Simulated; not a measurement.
# S8Co4BaSr, a composed functional: a self-consistent calculation at fixed positions

Program: an electronic-structure code (development build), plane waves with its own PAW datasets. The cell is a known structure type with other elements put in, at an estimated volume. It was generated, and needn't be a real material.

## Input

Lengths are in Å, energies in eV and positions fractional. Keys for the starting density, mixing and convergence are left out.

```yaml
crystal:
  lattice:
    - [6.35529557, 0.0, 0.0]
    - [-3.17764729, 5.50384885, 0.0]
    - [0.0, 0.0, 9.44665084]
  atoms:
    - { symbol: S, position: [0.3333, 0.6667, 0.0] }
    - { symbol: S, position: [0.6667, 0.3333, 0.0] }
    - { symbol: S, position: [0.346, 0.0, 0.28] }
    - { symbol: S, position: [0.0, 0.346, 0.28] }
    - { symbol: S, position: [0.654, 0.654, 0.28] }
    - { symbol: S, position: [0.0, 0.654, 0.72] }
    - { symbol: S, position: [0.654, 0.0, 0.72] }
    - { symbol: S, position: [0.346, 0.346, 0.72] }
    - { symbol: Co, position: [0.3333, 0.6667, 0.225] }
    - { symbol: Co, position: [0.3333, 0.6667, 0.775] }
    - { symbol: Co, position: [0.6667, 0.3333, 0.775] }
    - { symbol: Co, position: [0.6667, 0.3333, 0.225] }
    - { symbol: Ba, position: [0.0, 0.0, 0.0] }
    - { symbol: Sr, position: [0.0, 0.0, 0.5] }
kpoints:
  mp_grid: { grid: [3, 3, 2], shift: [0.0, 0.0, 0.0] }
magnetization:
  spin_polarized: false
scf:
  occupations: { method: fermi_dirac, width: 0.0354 }
  lower_state_search: "off"
hamiltonian:
  pseudopotentials: { kind: paw }
  xc: { exchange: rpw86, correlation: lda }
basis:
  ecutwfc: 420
```

## Result

- Free energy: -37897.5107 eV per cell, -2706.9650 eV per atom (its zero depends on the PAW datasets)
- Energy extrapolated to zero smearing: -37897.4767 eV per cell
- Valence electrons: 136
- k-points at the start of the run: 8
- Spin: not polarised

Electrons near each atom are the smooth valence density's integral over a sphere (radii in Å: S 1.32, Co 1.39, Ba 1.40, Sr 1.40). The spheres may overlap, only waves up to 11 Å⁻¹ are summed, and the values aren't ionic charges.

| Atom | Electrons |
|---|---|
| S 1 | 5.49 |
| S 2 | 5.49 |
| S 3 | 5.51 |
| S 4 | 5.51 |
| S 5 | 5.51 |
| S 6 | 5.51 |
| S 7 | 5.51 |
| S 8 | 5.51 |
| Co 9 | 17.21 |
| Co 10 | 17.21 |
| Co 11 | 17.21 |
| Co 12 | 17.21 |
| Ba 13 | 7.33 |
| Sr 14 | 8.00 |

Long-wave Fourier components of the smooth valence density, as its integral over the cell times exp(-iG·r), in electrons:

| h k l | d, Å | Re | Im |
|---|---|---|---|
| 0 0 1 | 9.447 | 14.8 | 0.00 |
| 0 1 0 | 5.504 | -22.4 | 0.00 |
| 1 0 0 | 5.504 | -22.4 | 0.00 |
| 1 -1 0 | 5.504 | -22.4 | 0.00 |
| 0 1 1 | 4.756 | -9.56 | 0.00 |
| 0 1 -1 | 4.756 | -9.56 | 0.00 |
| 1 0 1 | 4.756 | -9.56 | 0.00 |
| 1 0 -1 | 4.756 | -9.56 | 0.00 |
| 1 -1 1 | 4.756 | -9.56 | 0.00 |
| 1 -1 -1 | 4.756 | -9.56 | 0.00 |
| 0 0 2 | 4.723 | -59.0 | 0.00 |
| 0 1 2 | 3.584 | 33.1 | 0.00 |
| 0 1 -2 | 3.584 | 33.1 | 0.00 |
| 1 0 2 | 3.584 | 33.1 | 0.00 |

This state isn't known to be the ground state.
